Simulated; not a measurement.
# Ni6H6Nd3, PBEsol: a self-consistent calculation at fixed positions

Program: an electronic-structure code (development build), plane waves with its own PAW datasets. The cell is a slab in vacuum. It was generated, and needn't be a real material.

## Input

Lengths are in Å, energies in eV and positions fractional. Keys for the starting density, mixing and convergence are left out.

```yaml
crystal:
  lattice:
    - [4.137328, 0.0, 0.0]
    - [0.195321, 3.967809, 0.0]
    - [0.0, 0.0, 21.000669]
  atoms:
    - { symbol: Ni, position: [0.512786, 0.976668, 0.13342] }
    - { symbol: Ni, position: [0.559155, 0.455755, 0.303456] }
    - { symbol: Ni, position: [0.531887, 0.005967, 0.474884] }
    - { symbol: Ni, position: [0.526752, 0.381972, 0.091799] }
    - { symbol: Ni, position: [0.451054, 0.943714, 0.258483] }
    - { symbol: Ni, position: [0.52608, 0.454407, 0.401571] }
    - { symbol: H, position: [0.008382, 0.491767, 0.082403] }
    - { symbol: H, position: [0.00167, 0.89203, 0.241916] }
    - { symbol: H, position: [0.097381, 0.519505, 0.402899] }
    - { symbol: H, position: [0.0285, 0.941765, 0.129879] }
    - { symbol: H, position: [0.035246, 0.527287, 0.298685] }
    - { symbol: H, position: [0.050126, 0.040641, 0.477087] }
    - { symbol: Nd, position: [0.034331, 0.994725, 0.024152] }
    - { symbol: Nd, position: [0.980787, 0.509988, 0.188698] }
    - { symbol: Nd, position: [0.087035, 0.97633, 0.356099] }
kpoints:
  mp_grid: { grid: [4, 5, 1], shift: [0.5, 0.5, 0.0] }
magnetization:
  spin_polarized: false
scf:
  occupations: { method: fermi_dirac }
  lower_state_search: "off"
hamiltonian:
  pseudopotentials: { kind: paw }
  xc: pbesol
basis:
  ecutwfc: 420
```

## Result

- Free energy: -56622.4981 eV per cell, -3774.8332 eV per atom (its zero depends on the PAW datasets)
- Energy extrapolated to zero smearing: -56621.5176 eV per cell
- Valence electrons: 156
- k-points at the start of the run: 10
- Spin: not polarised

Electrons near each atom are the smooth valence density's integral over a sphere (radii in Å: Ni 1.38, H 0.66, Nd 1.40). The spheres may overlap, only waves up to 11 Å⁻¹ are summed, and the values aren't ionic charges.

| Atom | Electrons |
|---|---|
| Ni 1 | 18.38 |
| Ni 2 | 18.05 |
| Ni 3 | 17.16 |
| Ni 4 | 18.37 |
| Ni 5 | 17.82 |
| Ni 6 | 17.82 |
| H 7 | 0.63 |
| H 8 | 0.67 |
| H 9 | 0.64 |
| H 10 | 0.64 |
| H 11 | 0.62 |
| H 12 | 0.54 |
| Nd 13 | 11.55 |
| Nd 14 | 11.69 |
| Nd 15 | 11.67 |

Long-wave Fourier components of the smooth valence density, as its integral over the cell times exp(-iG·r), in electrons:

| h k l | d, Å | Re | Im |
|---|---|---|---|
| 0 0 1 | 21.001 | -2.44 | -100 |
| 0 0 2 | 10.500 | -3.57 | 0.74 |
| 0 0 3 | 7.000 | 0.10 | -31.8 |
| 0 0 4 | 5.250 | -7.45 | -9.02 |
| 0 0 5 | 4.200 | -22.1 | -11.1 |
| 1 0 0 | 4.132 | -59.5 | 3.61 |
| 1 0 1 | 4.055 | 17.7 | 38.5 |
| 1 0 -1 | 4.055 | 15.1 | -41.7 |
| 0 1 0 | 3.968 | 12.3 | -8.87 |
| 0 1 1 | 3.899 | -1.21 | -1.23 |
| 0 1 -1 | 3.899 | 4.26 | -2.77 |
| 1 0 2 | 3.845 | 4.23 | 0.99 |
| 1 0 -2 | 3.845 | -0.28 | 5.19 |
| 0 1 2 | 3.712 | 11.0 | -20.2 |

This state isn't known to be the ground state.
